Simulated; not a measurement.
# CaTl3, PBE0: a self-consistent calculation at fixed positions

Program: an electronic-structure code (development build), plane waves with its own PAW datasets. The cell is strained, with displaced atoms. It was generated, and needn't be a real material.

## Input

Lengths are in Å, energies in eV and positions fractional. Keys for the starting density, mixing and convergence are left out.

```yaml
crystal:
  lattice:
    - [4.853564, 0.118241, 0.098456]
    - [0.118241, 4.975276, -0.031539]
    - [0.098456, -0.031539, 4.855445]
  atoms:
    - { symbol: Ca, position: [0.003781, 0.970152, 0.932073] }
    - { symbol: Tl, position: [0.026729, 0.509878, 0.450258] }
    - { symbol: Tl, position: [0.467057, 0.976058, 0.533806] }
    - { symbol: Tl, position: [0.560218, 0.474489, 0.996643] }
kpoints:
  mp_grid: { grid: [2, 2, 2], shift: [0, 0, 0] }
magnetization:
  spin_polarized: false
scf:
  occupations: { method: methfessel_paxton, width: 0.1929 }
hamiltonian:
  pseudopotentials: { kind: paw }
  xc: pbe0
basis:
  ecutwfc: 420
```

## Result

The hybrid ran on the mesh above. Its free energy and density were then corrected to a 4×4×4 mesh, by adding the change that a PBE run showed between the two meshes.

- Free energy: -36152.3378 eV per cell, -9038.0844 eV per atom (its zero depends on the PAW datasets)
- Valence electrons: 49
- k-points at the start of the run: 8
- Spin: not polarised

Electrons near each atom are the smooth valence density's integral over a sphere (radii in Å: Ca 1.40, Tl 1.40). The spheres may overlap, only waves up to 11 Å⁻¹ are summed, and the values aren't ionic charges.

| Atom | Electrons |
|---|---|
| Ca 1 | 8.38 |
| Tl 2 | 11.28 |
| Tl 3 | 11.30 |
| Tl 4 | 11.28 |

Long-wave Fourier components of the smooth valence density, as its integral over the cell times exp(-iG·r), in electrons:

| h k l | d, Å | Re | Im |
|---|---|---|---|
| 0 1 0 | 4.971 | -2.56 | 1.95 |
| 0 0 1 | 4.852 | -2.41 | 2.39 |
| 1 0 0 | 4.846 | -1.67 | -0.21 |
| 1 1 0 | 3.557 | -1.39 | -1.73 |
| 1 0 1 | 3.502 | -1.76 | 4.05 |
| 0 1 -1 | 3.497 | -1.95 | -8.38 |
| 0 1 1 | 3.447 | -3.03 | 4.58 |
| 1 -1 0 | 3.389 | -2.96 | -4.91 |
| 1 0 -1 | 3.361 | -1.56 | 7.13 |
| 1 1 1 | 2.896 | 24.1 | 3.18 |
| 1 1 -1 | 2.842 | 22.4 | -2.75 |
| 1 -1 1 | 2.830 | 23.4 | -1.74 |
| 1 -1 -1 | 2.729 | 20.9 | -7.15 |
| 0 2 0 | 2.485 | 20.1 | 4.38 |

This state isn't known to be the ground state.
